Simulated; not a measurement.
# W2Ni2Ba4O12, PBE +U: a self-consistent calculation at fixed positions

Program: an electronic-structure code (development build), plane waves with its own PAW datasets. The cell is a known structure type with other elements put in, at an estimated volume. It was generated, and needn't be a real material.

## Input

Lengths are in Å, energies in eV and positions fractional. Keys for the starting density, mixing and convergence are left out.

```yaml
crystal:
  lattice:
    - [0.0, 5.7798787, 0.0]
    - [2.88993935, -2.88993935, 4.08026322]
    - [-5.7798787, 0.0, 8.16052645]
  atoms:
    - { symbol: W, position: [0.0, 0.0, 0.0], spin: 1.0 }
    - { symbol: W, position: [0.5, 0.0, 0.5], spin: -1.0 }
    - { symbol: Ni, position: [0.25, 0.5, 0.25], spin: 2.0 }
    - { symbol: Ni, position: [0.75, 0.5, 0.75], spin: -2.0 }
    - { symbol: Ba, position: [0.125, 0.25, 0.625] }
    - { symbol: Ba, position: [0.625, 0.25, 0.125] }
    - { symbol: Ba, position: [0.375, 0.75, 0.875] }
    - { symbol: Ba, position: [0.875, 0.75, 0.375] }
    - { symbol: O, position: [0.359, 0.238, 0.881] }
    - { symbol: O, position: [0.859, 0.238, 0.381] }
    - { symbol: O, position: [0.118, 0.76, 0.12] }
    - { symbol: O, position: [0.618, 0.76, 0.62] }
    - { symbol: O, position: [0.141, 0.762, 0.619] }
    - { symbol: O, position: [0.641, 0.762, 0.119] }
    - { symbol: O, position: [0.382, 0.24, 0.38] }
    - { symbol: O, position: [0.882, 0.24, 0.88] }
    - { symbol: O, position: [0.118, 0.236, 0.118] }
    - { symbol: O, position: [0.618, 0.236, 0.618] }
    - { symbol: O, position: [0.382, 0.764, 0.382] }
    - { symbol: O, position: [0.882, 0.764, 0.882] }
kpoints:
  mp_grid: { grid: [4, 4, 2], shift: [0.0, 0.0, 0.5] }
magnetization:
  spin_polarized: true
scf:
  occupations: { method: gaussian, width: 0.1222 }
hamiltonian:
  pseudopotentials: { kind: paw }
  xc: pbe
  hubbard:
    projectors: all-electron-ortho-atomic
    sites: [{ species: Ni, l: d, u_eff: 2.22 }]
basis:
  ecutwfc: 420
```

## Result

- Free energy: -63071.9220 eV per cell, -3153.5961 eV per atom (its zero depends on the PAW datasets)
- Energy extrapolated to zero smearing: -63071.9220 eV per cell
- Valence electrons: 176
- k-points at the start of the run: 16
- Spin: collinear
- Total spin moment of the cell: about 0.0 μB

Electrons near each atom are the smooth valence density's integral over a sphere (radii in Å: W 1.40, Ni 1.38, Ba 1.40, O 0.95). The spheres may overlap, only waves up to 11 Å⁻¹ are summed, and the values aren't ionic charges. The spin moments are the program's own, from other spheres that don't overlap.

| Atom | Electrons | Spin moment, μB |
|---|---|---|
| W 1 | 13.32 | 0.00 |
| W 2 | 13.32 | 0.00 |
| Ni 3 | 17.32 | 1.64 |
| Ni 4 | 17.32 | -1.64 |
| Ba 5 | 7.39 | 0.00 |
| Ba 6 | 7.39 | 0.00 |
| Ba 7 | 7.39 | 0.00 |
| Ba 8 | 7.39 | 0.00 |
| O 9 | 5.70 | -0.04 |
| O 10 | 5.70 | 0.04 |
| O 11 | 5.70 | 0.04 |
| O 12 | 5.70 | -0.04 |
| O 13 | 5.70 | -0.04 |
| O 14 | 5.70 | 0.04 |
| O 15 | 5.70 | 0.04 |
| O 16 | 5.70 | -0.04 |
| O 17 | 5.72 | 0.04 |
| O 18 | 5.72 | -0.04 |
| O 19 | 5.72 | 0.04 |
| O 20 | 5.72 | -0.04 |

Long-wave Fourier components of the smooth valence density, as its integral over the cell times exp(-iG·r), in electrons:

| h k l | d, Å | Re | Im |
|---|---|---|---|
| 0 0 2 | 4.717 | -6.02 | 0.00 |
| 1 0 1 | 4.717 | -6.02 | 0.00 |
| 1 -1 -1 | 4.717 | -6.02 | 0.00 |
| 0 1 0 | 4.717 | -6.02 | 0.00 |
| 1 0 -1 | 4.087 | 48.3 | 0.00 |
| 1 -1 1 | 4.087 | 48.3 | 0.00 |
| 0 1 2 | 4.080 | 48.5 | 0.00 |
| 0 1 -2 | 2.890 | 35.5 | 0.00 |
| 2 -1 0 | 2.890 | 35.5 | 0.00 |
| 1 0 3 | 2.888 | 35.6 | 0.00 |
| 1 -1 -3 | 2.888 | 35.6 | 0.00 |
| 1 1 1 | 2.888 | 35.6 | 0.00 |
| 1 -2 -1 | 2.888 | 35.6 | 0.00 |
| 1 0 -3 | 2.464 | -14.3 | 0.00 |

This state isn't known to be the ground state.
